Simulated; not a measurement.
# N2SbTh2, PBE: a self-consistent calculation at fixed positions

Program: an electronic-structure code (development build), plane waves with its own PAW datasets. The cell is strained, with displaced atoms. It was generated, and needn't be a real material.

## Input

Lengths are in Å, energies in eV and positions fractional. Keys for the starting density, mixing and convergence are left out.

```yaml
crystal:
  lattice:
    - [-0.014531, 4.080418, -0.004371]
    - [4.077551, -0.014531, -0.00779]
    - [2.044564, 2.040269, -6.9165]
  atoms:
    - { symbol: "N", position: [0.258423, 0.745879, 0.500907] }
    - { symbol: "N", position: [0.750879, 0.253469, 0.49372] }
    - { symbol: Sb, position: [0.990603, 0.989108, 0.006741] }
    - { symbol: Th, position: [0.35241, 0.339341, 0.311626] }
    - { symbol: Th, position: [0.656311, 0.655206, 0.691324] }
kpoints:
  mp_grid: { grid: [5, 5, 3], shift: [0.0, 0.5, 0.5] }
magnetization:
  spin_polarized: false
scf:
  occupations: { method: fermi_dirac }
  lower_state_search: "off"
hamiltonian:
  pseudopotentials: { kind: paw }
  xc: pbe
basis:
  ecutwfc: 420
```

## Result

- Free energy: -33726.8251 eV per cell, -6745.3650 eV per atom (its zero depends on the PAW datasets)
- Energy extrapolated to zero smearing: -33726.7797 eV per cell
- Valence electrons: 49
- k-points at the start of the run: 38
- Spin: not polarised

Electrons near each atom are the smooth valence density's integral over a sphere (radii in Å: N 1.02, Sb 1.40, Th 1.40). The spheres may overlap, only waves up to 11 Å⁻¹ are summed, and the values aren't ionic charges.

| Atom | Electrons |
|---|---|
| N 1 | 4.86 |
| N 2 | 4.86 |
| Sb 3 | 13.10 |
| Th 4 | 8.61 |
| Th 5 | 8.56 |

Long-wave Fourier components of the smooth valence density, as its integral over the cell times exp(-iG·r), in electrons:

| h k l | d, Å | Re | Im |
|---|---|---|---|
| 0 0 1 | 6.910 | -3.20 | -0.68 |
| 1 0 1 | 3.916 | 4.79 | 0.43 |
| 0 1 1 | 3.915 | 4.04 | 0.24 |
| 1 0 0 | 3.911 | 3.80 | 0.82 |
| 0 1 0 | 3.907 | 4.17 | 0.62 |
| 0 0 2 | 3.455 | 10.5 | -0.43 |
| 0 1 2 | 3.059 | 17.0 | -0.14 |
| 1 0 2 | 3.058 | 16.4 | -0.58 |
| 1 0 -1 | 3.051 | 16.7 | 0.76 |
| 0 1 -1 | 3.047 | 17.1 | 1.19 |
| 1 -1 0 | 2.895 | 8.93 | -0.19 |
| 1 1 1 | 2.874 | 8.78 | 0.66 |
| 1 -1 -1 | 2.671 | 12.2 | 0.04 |
| 1 -1 1 | 2.669 | 11.8 | -0.38 |

This state isn't known to be the ground state.
